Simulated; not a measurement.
# Sn2TiCo2, a composed functional: a self-consistent calculation at fixed positions

Program: an electronic-structure code (development build), plane waves with its own PAW datasets. The cell is a crystal's, with a point defect. It was generated, and needn't be a real material.

## Input

Lengths are in Å, energies in eV and positions fractional. Keys for the starting density, mixing and convergence are left out.

```yaml
crystal:
  lattice:
    - [-3.092445, 6.196866, 3.123673]
    - [3.145519, 0.029234, 3.118278]
    - [3.143696, 3.10853, 0.031057]
  atoms:
    - { symbol: Sn, position: [0.251855, 0.773824, 0.455763] }
    - { symbol: Sn, position: [0.756904, 0.200275, 0.520761] }
    - { symbol: Ti, position: [0.614516, 0.828245, 0.288203] }
    - { symbol: Co, position: [0.99885, 0.981687, 0.039696] }
    - { symbol: Co, position: [0.505829, 0.484392, 0.979413] }
kpoints:
  mp_grid: { grid: [3, 5, 5], shift: [0.5, 0.5, 0.0] }
magnetization:
  spin_polarized: false
scf:
  occupations: { method: fermi_dirac, width: 0.0365 }
  lower_state_search: "off"
hamiltonian:
  pseudopotentials: { kind: paw }
  xc: { exchange: r2scan, correlation: pbe }
basis:
  ecutwfc: 500
```

## Result

- Free energy: -24837.3211 eV per cell, -4967.4642 eV per atom (its zero depends on the PAW datasets)
- Energy extrapolated to zero smearing: -24837.3036 eV per cell
- Valence electrons: 74
- k-points at the start of the run: 38
- Spin: not polarised

Electrons near each atom are the smooth valence density's integral over a sphere (radii in Å: Sn 1.40, Ti 1.40, Co 1.39). The spheres may overlap, only waves up to 11 Å⁻¹ are summed, and the values aren't ionic charges.

| Atom | Electrons |
|---|---|
| Sn 1 | 12.11 |
| Sn 2 | 12.27 |
| Ti 3 | 10.90 |
| Co 4 | 16.06 |
| Co 5 | 16.32 |

Long-wave Fourier components of the smooth valence density, as its integral over the cell times exp(-iG·r), in electrons:

| h k l | d, Å | Re | Im |
|---|---|---|---|
| 1 0 0 | 7.169 | -7.72 | 7.84 |
| 0 1 1 | 3.791 | 6.00 | -10.8 |
| 0 1 0 | 3.741 | 8.30 | 8.05 |
| 1 0 1 | 3.732 | 2.30 | -0.01 |
| 1 1 1 | 3.625 | 7.40 | 6.64 |
| 2 0 0 | 3.584 | 9.72 | -7.82 |
| 1 -1 0 | 3.580 | 10.9 | 6.65 |
| 0 0 1 | 3.577 | 6.54 | -10.9 |
| 1 -1 -1 | 3.131 | 34.1 | -4.66 |
| 1 1 0 | 3.104 | 34.7 | 0.64 |
| 2 0 1 | 3.096 | 33.9 | -1.14 |
| 2 1 1 | 2.869 | -3.91 | -9.08 |
| 1 0 -1 | 2.846 | -0.44 | -1.15 |
| 2 -1 0 | 2.845 | -9.42 | -2.60 |

This state isn't known to be the ground state.
